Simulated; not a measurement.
# AuNd, a composed functional: a self-consistent calculation at fixed positions

Program: an electronic-structure code (development build), plane waves with its own PAW datasets. The cell is a known structure type with other elements put in, at an estimated volume. It was generated, and needn't be a real material.

## Input

Lengths are in Å, energies in eV and positions fractional. Keys for the starting density, mixing and convergence are left out.

```yaml
crystal:
  lattice:
    - [3.806284, 0.0, 0.0]
    - [0.0, 3.806284, 0.0]
    - [0.0, 0.0, 3.806284]
  atoms:
    - { symbol: Au, position: [0.0, 0.0, 0.0] }
    - { symbol: Nd, position: [0.5, 0.5, 0.5] }
kpoints:
  mp_grid: { grid: [3, 3, 3], shift: [0, 0, 0] }
magnetization:
  spin_polarized: false
scf:
  occupations: { method: fermi_dirac, width: 0.0134 }
hamiltonian:
  pseudopotentials: { kind: paw }
  xc:
    exchange: pbe
    correlation: pbe
    exx: { coeff: 0.275, omega: 0.336 }
basis:
  ecutwfc: 420
```

## Result

The hybrid ran on the mesh above. Its free energy and density were then corrected to a 5×5×5 mesh, by adding the change that a PBE run showed between the two meshes.

- Free energy: -20484.3205 eV per cell, -10242.1603 eV per atom (its zero depends on the PAW datasets)
- Valence electrons: 33
- Spin: not polarised

Electrons near each atom are the smooth valence density's integral over a sphere (radii in Å: Au 1.40, Nd 1.40). The spheres may overlap, only waves up to 11 Å⁻¹ are summed, and the values aren't ionic charges.

| Atom | Electrons |
|---|---|
| Au 1 | 17.84 |
| Nd 2 | 11.45 |

Long-wave Fourier components of the smooth valence density, as its integral over the cell times exp(-iG·r), in electrons:

| h k l | d, Å | Re | Im |
|---|---|---|---|
| 0 0 1 | 3.806 | 5.66 | 0.00 |
| 0 1 0 | 3.806 | 5.65 | 0.00 |
| 1 0 0 | 3.806 | 5.64 | 0.00 |
| 0 1 1 | 2.691 | 16.2 | 0.00 |
| 0 1 -1 | 2.691 | 16.2 | 0.00 |
| 1 0 1 | 2.691 | 16.2 | 0.00 |
| 1 0 -1 | 2.691 | 16.2 | 0.00 |
| 1 1 0 | 2.691 | 16.2 | 0.00 |
| 1 -1 0 | 2.691 | 16.2 | 0.00 |
| 1 1 1 | 2.198 | 4.02 | 0.00 |
| 1 1 -1 | 2.198 | 4.00 | 0.00 |
| 1 -1 1 | 2.198 | 4.00 | 0.00 |
| 1 -1 -1 | 2.198 | 4.02 | 0.00 |
| 0 0 2 | 1.903 | 9.26 | 0.00 |

A later search on this cell and these settings reached a lower state, so the state above isn't the ground state.
